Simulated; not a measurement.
# F6Co2, PBE: a self-consistent calculation at fixed positions

Program: an electronic-structure code (development build), plane waves with its own PAW datasets. The cell is a known structure type with other elements put in, at an estimated volume. It was generated, and needn't be a real material.

## Input

Lengths are in Å, energies in eV and positions fractional. Keys for the starting density, mixing and convergence are left out.

```yaml
crystal:
  lattice:
    - [2.217691, -1.586542, -4.010918]
    - [0.0, 2.726761, -4.010918]
    - [3.085742, 1.586542, 4.010918]
  atoms:
    - { symbol: F, position: [0.917, 0.583, 0.75] }
    - { symbol: F, position: [0.25, 0.917, 0.75] }
    - { symbol: F, position: [0.583, 0.25, 0.75] }
    - { symbol: F, position: [0.083, 0.417, 0.25] }
    - { symbol: F, position: [0.75, 0.083, 0.25] }
    - { symbol: F, position: [0.417, 0.75, 0.25] }
    - { symbol: Co, position: [0.0, 0.0, 0.0] }
    - { symbol: Co, position: [0.5, 0.5, 0.5] }
kpoints:
  mp_grid: { grid: [5, 5, 4], shift: [0.0, 0.0, 0.5] }
magnetization:
  spin_polarized: false
scf:
  occupations: { method: fermi_dirac, width: 0.0112 }
  lower_state_search: "off"
hamiltonian:
  pseudopotentials: { kind: paw }
  xc: pbe
basis:
  ecutwfc: 420
```

## Result

- Free energy: -15098.8569 eV per cell, -1887.3571 eV per atom (its zero depends on the PAW datasets)
- Energy extrapolated to zero smearing: -15098.8569 eV per cell
- Valence electrons: 76
- k-points at the start of the run: 30
- Spin: not polarised

Electrons near each atom are the smooth valence density's integral over a sphere (radii in Å: F 0.96, Co 1.39). The spheres may overlap, only waves up to 11 Å⁻¹ are summed, and the values aren't ionic charges.

| Atom | Electrons |
|---|---|
| F 1 | 6.63 |
| F 2 | 6.63 |
| F 3 | 6.63 |
| F 4 | 6.63 |
| F 5 | 6.63 |
| F 6 | 6.63 |
| Co 7 | 16.85 |
| Co 8 | 16.85 |

Long-wave Fourier components of the smooth valence density, as its integral over the cell times exp(-iG·r), in electrons:

| h k l | d, Å | Re | Im |
|---|---|---|---|
| 1 0 -1 | 3.567 | 26.4 | 0.00 |
| 0 1 -1 | 3.567 | 26.4 | 0.00 |
| 1 1 0 | 3.567 | 26.4 | 0.00 |
| 0 1 1 | 2.632 | 23.0 | 0.00 |
| 1 0 1 | 2.632 | 23.0 | 0.00 |
| 1 1 -2 | 2.632 | 23.0 | 0.00 |
| 1 2 -1 | 2.425 | 7.83 | 0.00 |
| 1 -1 0 | 2.425 | 7.83 | 0.00 |
| 2 1 -1 | 2.425 | 7.83 | 0.00 |
| 0 0 2 | 2.252 | -5.63 | 0.00 |
| 1 2 0 | 2.135 | 21.9 | 0.00 |
| 1 -1 -1 | 2.135 | -21.9 | 0.00 |
| 2 1 0 | 2.135 | -21.9 | 0.00 |
| 2 1 -2 | 2.135 | 21.9 | 0.00 |

This state isn't known to be the ground state.
